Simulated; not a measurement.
# Fe2O2Br2, PBE: a self-consistent calculation at fixed positions

Program: an electronic-structure code (development build), plane waves with its own PAW datasets. The cell is a known structure type with other elements put in, then strained and with its atoms displaced. It was generated, and needn't be a real material.

## Input

Lengths are in Å, energies in eV and positions fractional. Keys for the starting density, mixing and convergence are left out.

```yaml
crystal:
  lattice:
    - [3.852386, -0.039091, -0.013735]
    - [-0.082874, 8.590969, 0.017622]
    - [-0.012087, 0.007315, 3.591639]
  atoms:
    - { symbol: Fe, position: [0.010794, 0.087093, 0.5038] }
    - { symbol: Fe, position: [0.504225, 0.899916, 0.996861] }
    - { symbol: O, position: [0.994545, 0.918178, 0.98517] }
    - { symbol: O, position: [0.492584, 0.086761, 0.493437] }
    - { symbol: Br, position: [0.003981, 0.299298, 4.7e-05] }
    - { symbol: Br, position: [0.494253, 0.702112, 0.509674] }
kpoints:
  mp_grid: { grid: [5, 2, 5], shift: [0.5, 0.5, 0.0] }
magnetization:
  spin_polarized: true
scf:
  occupations: { method: fermi_dirac }
hamiltonian:
  pseudopotentials: { kind: paw }
  xc: pbe
basis:
  ecutwfc: 420
```

## Result

- Free energy: -15661.5931 eV per cell, -2610.2655 eV per atom (its zero depends on the PAW datasets)
- Energy extrapolated to zero smearing: -15661.5074 eV per cell
- Valence electrons: 58
- k-points at the start of the run: 25
- Spin: collinear
- Total spin moment of the cell: about -8.2 μB

Electrons near each atom are the smooth valence density's integral over a sphere (radii in Å: Fe 1.40, O 0.95, Br 1.40). The spheres may overlap, only waves up to 11 Å⁻¹ are summed, and the values aren't ionic charges. The spin moments are the program's own, from other spheres that don't overlap.

| Atom | Electrons | Spin moment, μB |
|---|---|---|
| Fe 1 | 15.58 | -3.09 |
| Fe 2 | 15.59 | -3.13 |
| O 3 | 5.62 | -0.27 |
| O 4 | 5.60 | -0.29 |
| Br 5 | 6.03 | -0.19 |
| Br 6 | 6.08 | -0.18 |

Long-wave Fourier components of the smooth valence density, as its integral over the cell times exp(-iG·r), in electrons:

| h k l | d, Å | Re | Im |
|---|---|---|---|
| 0 1 0 | 8.590 | 31.3 | 0.87 |
| 0 2 0 | 4.295 | 7.58 | 0.75 |
| 1 0 0 | 3.852 | -0.05 | -0.83 |
| 0 0 1 | 3.592 | 0.01 | 1.02 |
| 1 -1 0 | 3.541 | 1.35 | 15.1 |
| 1 1 0 | 3.489 | -0.22 | -15.7 |
| 0 1 1 | 3.318 | -1.00 | 12.0 |
| 0 1 -1 | 3.309 | 0.01 | 10.8 |
| 1 -2 0 | 2.896 | 3.20 | 9.66 |
| 0 3 0 | 2.863 | -0.34 | -0.56 |
| 1 2 0 | 2.840 | 0.64 | -9.94 |
| 0 2 1 | 2.761 | -1.75 | 29.9 |
| 0 2 -1 | 2.750 | -0.99 | 29.4 |
| 1 0 -1 | 2.636 | -8.44 | 0.90 |

This state isn't known to be the ground state.
